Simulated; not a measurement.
# Cs3N, HSE06: a self-consistent calculation at fixed positions

Program: an electronic-structure code (development build), plane waves with its own PAW datasets. The cell is a known structure type with other elements put in, at an estimated volume. It was generated, and needn't be a real material.

## Input

Lengths are in Å, energies in eV and positions fractional. Keys for the starting density, mixing and convergence are left out.

```yaml
crystal:
  lattice:
    - [5.484726, 0.0, 0.0]
    - [0.0, 5.484726, 0.0]
    - [0.0, 0.0, 5.484726]
  atoms:
    - { symbol: Cs, position: [0.5, 0.0, 0.0] }
    - { symbol: Cs, position: [0.0, 0.5, 0.0] }
    - { symbol: Cs, position: [0.0, 0.0, 0.5] }
    - { symbol: "N", position: [0.0, 0.0, 0.0] }
kpoints:
  mp_grid: { grid: [2, 2, 2], shift: [0, 0, 0] }
magnetization:
  spin_polarized: false
scf:
  occupations: { method: fermi_dirac }
hamiltonian:
  pseudopotentials: { kind: paw }
  xc: hse06
basis:
  ecutwfc: 420
```

## Result

The hybrid ran on the mesh above. Its free energy and density were then corrected to a 4×4×4 mesh, by adding the change that a PBE run showed between the two meshes.

- Free energy: -17406.9195 eV per cell, -4351.7299 eV per atom (its zero depends on the PAW datasets)
- Valence electrons: 32
- k-points at the start of the run: 4
- Spin: not polarised

Electrons near each atom are the smooth valence density's integral over a sphere (radii in Å: Cs 1.40, N 1.02). The spheres may overlap, only waves up to 11 Å⁻¹ are summed, and the values aren't ionic charges.

| Atom | Electrons |
|---|---|
| Cs 1 | 6.75 |
| Cs 2 | 6.75 |
| Cs 3 | 6.75 |
| N 4 | 4.64 |

Long-wave Fourier components of the smooth valence density, as its integral over the cell times exp(-iG·r), in electrons:

| h k l | d, Å | Re | Im |
|---|---|---|---|
| 0 0 1 | 5.485 | 11.1 | 0.00 |
| 0 1 0 | 5.485 | 11.1 | 0.00 |
| 1 0 0 | 5.485 | 11.1 | 0.00 |
| 0 1 1 | 3.878 | -0.06 | 0.00 |
| 0 1 -1 | 3.878 | -0.06 | 0.00 |
| 1 0 1 | 3.878 | -0.06 | 0.00 |
| 1 0 -1 | 3.878 | -0.06 | 0.00 |
| 1 1 0 | 3.878 | -0.06 | 0.00 |
| 1 -1 0 | 3.878 | -0.06 | 0.00 |
| 1 1 1 | 3.167 | -6.37 | 0.00 |
| 1 1 -1 | 3.167 | -6.37 | 0.00 |
| 1 -1 1 | 3.167 | -6.37 | 0.00 |
| 1 -1 -1 | 3.167 | -6.37 | 0.00 |
| 0 0 2 | 2.742 | 10.5 | 0.00 |

This state isn't known to be the ground state.
